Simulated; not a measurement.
# LiMnO2, a composed functional: a self-consistent calculation at fixed positions

Program: an electronic-structure code (development build), plane waves with its own PAW datasets. The cell is a known structure type with other elements put in, at an estimated volume. It was generated, and needn't be a real material.

## Input

Lengths are in Å, energies in eV and positions fractional. Keys for the starting density, mixing and convergence are left out.

```yaml
crystal:
  lattice:
    - [1.44493577, 2.50269962, 0.0]
    - [-1.44493577, 2.50269962, 0.0]
    - [0.0, -1.66846675, 4.80753269]
  atoms:
    - { symbol: Li, position: [0.5, 0.5, 0.5] }
    - { symbol: Mn, position: [0.0, 0.0, 0.0], spin: 4.5 }
    - { symbol: O, position: [0.2592, 0.2592, 0.7776] }
    - { symbol: O, position: [0.7408, 0.7408, 0.2224] }
kpoints:
  mp_grid: { grid: [7, 7, 4], shift: [0, 0, 0] }
magnetization:
  spin_polarized: true
scf:
  occupations: { method: fermi_dirac }
hamiltonian:
  pseudopotentials: { kind: paw }
  xc:
    exchange: pbe
    correlation: pbe
    exx: { coeff: 0.185, omega: 0.233 }
basis:
  ecutwfc: 420
```

## Result

- Free energy: -5239.7915 eV per cell, -1309.9479 eV per atom (its zero depends on the PAW datasets)
- Energy extrapolated to zero smearing: -5239.7906 eV per cell
- Valence electrons: 30
- k-points at the start of the run: 60
- Spin: collinear
- Total spin moment of the cell: about 4.0 μB

Electrons near each atom are the smooth valence density's integral over a sphere (radii in Å: Li 1.40, Mn 1.40, O 0.95). The spheres may overlap, only waves up to 11 Å⁻¹ are summed, and the values aren't ionic charges. The spin moments are the program's own, from other spheres that don't overlap.

| Atom | Electrons | Spin moment, μB |
|---|---|---|
| Li 1 | 3.30 | 0.00 |
| Mn 2 | 15.27 | 3.33 |
| O 3 | 5.79 | 0.10 |
| O 4 | 5.79 | 0.10 |

Long-wave Fourier components of the smooth valence density, as its integral over the cell times exp(-iG·r), in electrons:

| h k l | d, Å | Re | Im |
|---|---|---|---|
| 0 0 1 | 4.808 | 12.1 | 0.00 |
| 1 0 0 | 2.466 | 6.85 | 0.00 |
| 0 1 0 | 2.466 | 6.85 | 0.00 |
| 1 1 -1 | 2.466 | 6.89 | 0.00 |
| 0 0 2 | 2.404 | 3.37 | 0.00 |
| 1 0 -1 | 2.364 | 2.94 | 0.00 |
| 1 1 0 | 2.364 | 2.93 | 0.00 |
| 0 1 -1 | 2.364 | 2.94 | 0.00 |
| 1 1 -2 | 2.056 | 15.5 | 0.00 |
| 0 1 1 | 2.056 | 15.3 | 0.00 |
| 1 0 1 | 2.056 | 15.3 | 0.00 |
| 0 1 -2 | 1.890 | 4.05 | 0.00 |
| 1 0 -2 | 1.890 | 4.05 | 0.00 |
| 1 1 1 | 1.890 | 4.00 | 0.00 |

This state isn't known to be the ground state.
